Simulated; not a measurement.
# O8Zn2Ag4Ge2, PBE: a self-consistent calculation at fixed positions

Program: an electronic-structure code (development build), plane waves with its own PAW datasets. The cell is strained, with displaced atoms. It was generated, and needn't be a real material.

## Input

Lengths are in Å, energies in eV and positions fractional. Keys for the starting density, mixing and convergence are left out.

```yaml
crystal:
  lattice:
    - [7.129543, 0.044916, 0.104952]
    - [0.035357, 5.659552, -0.032859]
    - [0.10463, -0.03207, 5.505041]
  atoms:
    - { symbol: O, position: [0.260035, 0.768953, 0.328054] }
    - { symbol: O, position: [0.759292, 0.224713, 0.838577] }
    - { symbol: Zn, position: [0.011985, 0.193224, 0.001241] }
    - { symbol: Zn, position: [0.524321, 0.805467, 0.492293] }
    - { symbol: O, position: [0.723521, 0.655587, 0.422705] }
    - { symbol: O, position: [0.227329, 0.367355, 0.939083] }
    - { symbol: O, position: [0.528445, 0.120811, 0.394146] }
    - { symbol: O, position: [0.042373, 0.905588, 0.887826] }
    - { symbol: Ag, position: [0.747934, 0.689339, 0.007886] }
    - { symbol: Ag, position: [0.249333, 0.316326, 0.484253] }
    - { symbol: Ge, position: [0.266685, 0.682294, 0.006528] }
    - { symbol: Ge, position: [0.777919, 0.303573, 0.507667] }
    - { symbol: O, position: [0.926231, 0.178857, 0.328732] }
    - { symbol: O, position: [0.426562, 0.836184, 0.830009] }
    - { symbol: Ag, position: [0.492071, 0.194943, 0.01376] }
    - { symbol: Ag, position: [0.997503, 0.803986, 0.51221] }
kpoints:
  mp_grid: { grid: [3, 3, 3], shift: [0.5, 0.5, 0.5] }
magnetization:
  spin_polarized: false
scf:
  occupations: { method: fermi_dirac }
  lower_state_search: "off"
hamiltonian:
  pseudopotentials: { kind: paw }
  xc: pbe
basis:
  ecutwfc: 420
```

## Result

- Free energy: -50120.4428 eV per cell, -3132.5277 eV per atom (its zero depends on the PAW datasets)
- Energy extrapolated to zero smearing: -50120.4224 eV per cell
- Valence electrons: 176
- k-points at the start of the run: 14
- Spin: not polarised

Electrons near each atom are the smooth valence density's integral over a sphere (radii in Å: O 0.95, Zn 1.40, Ag 1.40, Ge 1.40). The spheres may overlap, only waves up to 11 Å⁻¹ are summed, and the values aren't ionic charges.

| Atom | Electrons |
|---|---|
| O 1 | 5.64 |
| O 2 | 5.62 |
| Zn 3 | 12.50 |
| Zn 4 | 12.52 |
| O 5 | 5.72 |
| O 6 | 5.69 |
| O 7 | 5.61 |
| O 8 | 5.67 |
| Ag 9 | 17.83 |
| Ag 10 | 17.83 |
| Ge 11 | 14.07 |
| Ge 12 | 14.23 |
| O 13 | 5.89 |
| O 14 | 5.73 |
| Ag 15 | 18.17 |
| Ag 16 | 18.15 |

Long-wave Fourier components of the smooth valence density, as the integral over the cell of the density times exp(-iG·r), in electrons:

| h k l | d, Å | Re | Im |
|---|---|---|---|
| 1 0 0 | 7.126 | 0.55 | -0.39 |
| 0 1 0 | 5.659 | 5.28 | -0.51 |
| 0 0 1 | 5.503 | 0.54 | -3.65 |
| 1 1 0 | 4.460 | -3.14 | 5.60 |
| 1 0 1 | 4.428 | -10.3 | -0.28 |
| 1 -1 0 | 4.404 | 3.05 | -2.24 |
| 1 0 -1 | 4.286 | -8.40 | -5.35 |
| 0 1 -1 | 3.969 | 1.28 | -3.13 |
| 0 1 1 | 3.922 | -1.71 | 0.24 |
| 2 0 0 | 3.563 | -6.48 | 4.79 |
| 1 -1 1 | 3.490 | 0.96 | -1.47 |
| 1 1 1 | 3.485 | 0.81 | 3.48 |
| 1 1 -1 | 3.445 | 1.60 | -4.45 |
| 1 -1 -1 | 3.389 | 0.48 | 0.25 |

This state isn't known to be the ground state.
